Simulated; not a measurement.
# Se2BrRb, PBE: a self-consistent calculation at fixed positions

Program: an electronic-structure code (development build), plane waves with its own PAW datasets. The cell is a known structure type with other elements put in, at an estimated volume. It was generated, and needn't be a real material.

## Input

Lengths are in Å, energies in eV and positions fractional. Keys for the starting density, mixing and convergence are left out.

```yaml
crystal:
  lattice:
    - [4.188188, 0.0, 0.0]
    - [-2.094094, 3.627081, 0.0]
    - [0.0, -2.418051, 7.923158]
  atoms:
    - { symbol: Se, position: [0.2322, 0.4644, 0.6966] }
    - { symbol: Se, position: [0.7678, 0.5356, 0.3034] }
    - { symbol: Br, position: [0.5, 0.0, 0.5] }
    - { symbol: Rb, position: [0.0, 0.0, 0.0] }
kpoints:
  mp_grid: { grid: [5, 5, 3], shift: [0.0, 0.0, 0.5] }
magnetization:
  spin_polarized: false
scf:
  occupations: { method: fermi_dirac }
  lower_state_search: "off"
hamiltonian:
  pseudopotentials: { kind: paw }
  xc: pbe
basis:
  ecutwfc: 420
```

## Result

- Free energy: -16987.9843 eV per cell, -4246.9961 eV per atom (its zero depends on the PAW datasets)
- Energy extrapolated to zero smearing: -16987.8947 eV per cell
- Valence electrons: 48
- k-points at the start of the run: 24
- Spin: not polarised

Electrons near each atom are the smooth valence density's integral over a sphere (radii in Å: Se 1.40, Br 1.40, Rb 1.40). The spheres may overlap, only waves up to 11 Å⁻¹ are summed, and the values aren't ionic charges.

| Atom | Electrons |
|---|---|
| Se 1 | 14.78 |
| Se 2 | 14.78 |
| Br 3 | 5.82 |
| Rb 4 | 7.44 |

Long-wave Fourier components of the smooth valence density, as its integral over the cell times exp(-iG·r), in electrons:

| h k l | d, Å | Re | Im |
|---|---|---|---|
| 0 0 1 | 7.923 | -8.25 | 0.00 |
| 0 0 2 | 3.962 | -10.3 | 0.00 |
| 0 1 -1 | 3.586 | 4.17 | 0.00 |
| 1 0 0 | 3.586 | 4.17 | 0.00 |
| 1 -1 0 | 3.586 | 4.17 | 0.00 |
| 0 1 0 | 3.469 | -14.7 | 0.00 |
| 1 0 -1 | 3.469 | -14.7 | 0.00 |
| 1 -1 1 | 3.469 | -14.7 | 0.00 |
| 0 1 -2 | 3.096 | 27.2 | 0.00 |
| 1 0 1 | 3.096 | 27.2 | 0.00 |
| 1 -1 -1 | 3.096 | 27.2 | 0.00 |
| 0 1 1 | 2.884 | 12.6 | 0.00 |
| 1 0 -2 | 2.884 | 12.6 | 0.00 |
| 1 -1 2 | 2.884 | 12.6 | 0.00 |

This state isn't known to be the ground state.
